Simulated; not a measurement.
# Si2Ag2Gd, PBE: a self-consistent calculation at fixed positions

Program: an electronic-structure code (development build), plane waves with its own PAW datasets. The cell is strained, with displaced atoms. It was generated, and needn't be a real material.

## Input

Lengths are in Å, energies in eV and positions fractional. Keys for the starting density, mixing and convergence are left out.

```yaml
crystal:
  lattice:
    - [-0.05617, 4.422477, -0.002427]
    - [4.181828, -0.05617, -0.033072]
    - [2.105489, 2.186284, -5.392814]
  atoms:
    - { symbol: Si, position: [0.361408, 0.375885, 0.245077] }
    - { symbol: Si, position: [0.580209, 0.645707, 0.748059] }
    - { symbol: Ag, position: [0.767517, 0.257, 0.493958] }
    - { symbol: Ag, position: [0.230993, 0.744213, 0.501142] }
    - { symbol: Gd, position: [0.98162, 2.8e-05, 0.03101] }
kpoints:
  mp_grid: { grid: [5, 5, 4], shift: [0.0, 0.5, 0.0] }
magnetization:
  spin_polarized: false
scf:
  occupations: { method: fermi_dirac }
  lower_state_search: "off"
hamiltonian:
  pseudopotentials: { kind: paw }
  xc: pbe
basis:
  ecutwfc: 420
```

## Result

- Free energy: -25779.3533 eV per cell, -5155.8707 eV per atom (its zero depends on the PAW datasets)
- Energy extrapolated to zero smearing: -25778.9030 eV per cell
- Valence electrons: 64
- k-points at the start of the run: 51
- Spin: not polarised

Electrons near each atom are the smooth valence density's integral over a sphere (radii in Å: Si 1.40, Ag 1.40, Gd 1.40). The spheres may overlap, only waves up to 11 Å⁻¹ are summed, and the values aren't ionic charges.

| Atom | Electrons |
|---|---|
| Si 1 | 3.39 |
| Si 2 | 3.34 |
| Ag 3 | 18.31 |
| Ag 4 | 18.30 |
| Gd 5 | 15.76 |

Long-wave Fourier components of the smooth valence density, as its integral over the cell times exp(-iG·r), in electrons:

| h k l | d, Å | Re | Im |
|---|---|---|---|
| 0 0 1 | 5.375 | -18.5 | -3.38 |
| 1 0 1 | 4.091 | 7.64 | -1.64 |
| 1 0 0 | 4.087 | 13.3 | 0.93 |
| 0 1 1 | 3.917 | 10.1 | -2.34 |
| 0 1 0 | 3.875 | 8.96 | 0.17 |
| 1 -1 0 | 3.078 | -12.8 | 1.60 |
| 1 1 1 | 2.999 | -12.5 | -0.94 |
| 1 0 2 | 2.786 | 12.4 | -2.34 |
| 1 0 -1 | 2.782 | 7.13 | 3.21 |
| 0 1 2 | 2.742 | 10.1 | -3.72 |
| 0 1 -1 | 2.699 | 11.9 | 1.73 |
| 0 0 2 | 2.687 | 30.3 | -3.00 |
| 1 -1 -1 | 2.683 | 32.2 | 2.79 |
| 1 -1 1 | 2.659 | 32.0 | -0.29 |

This state isn't known to be the ground state.
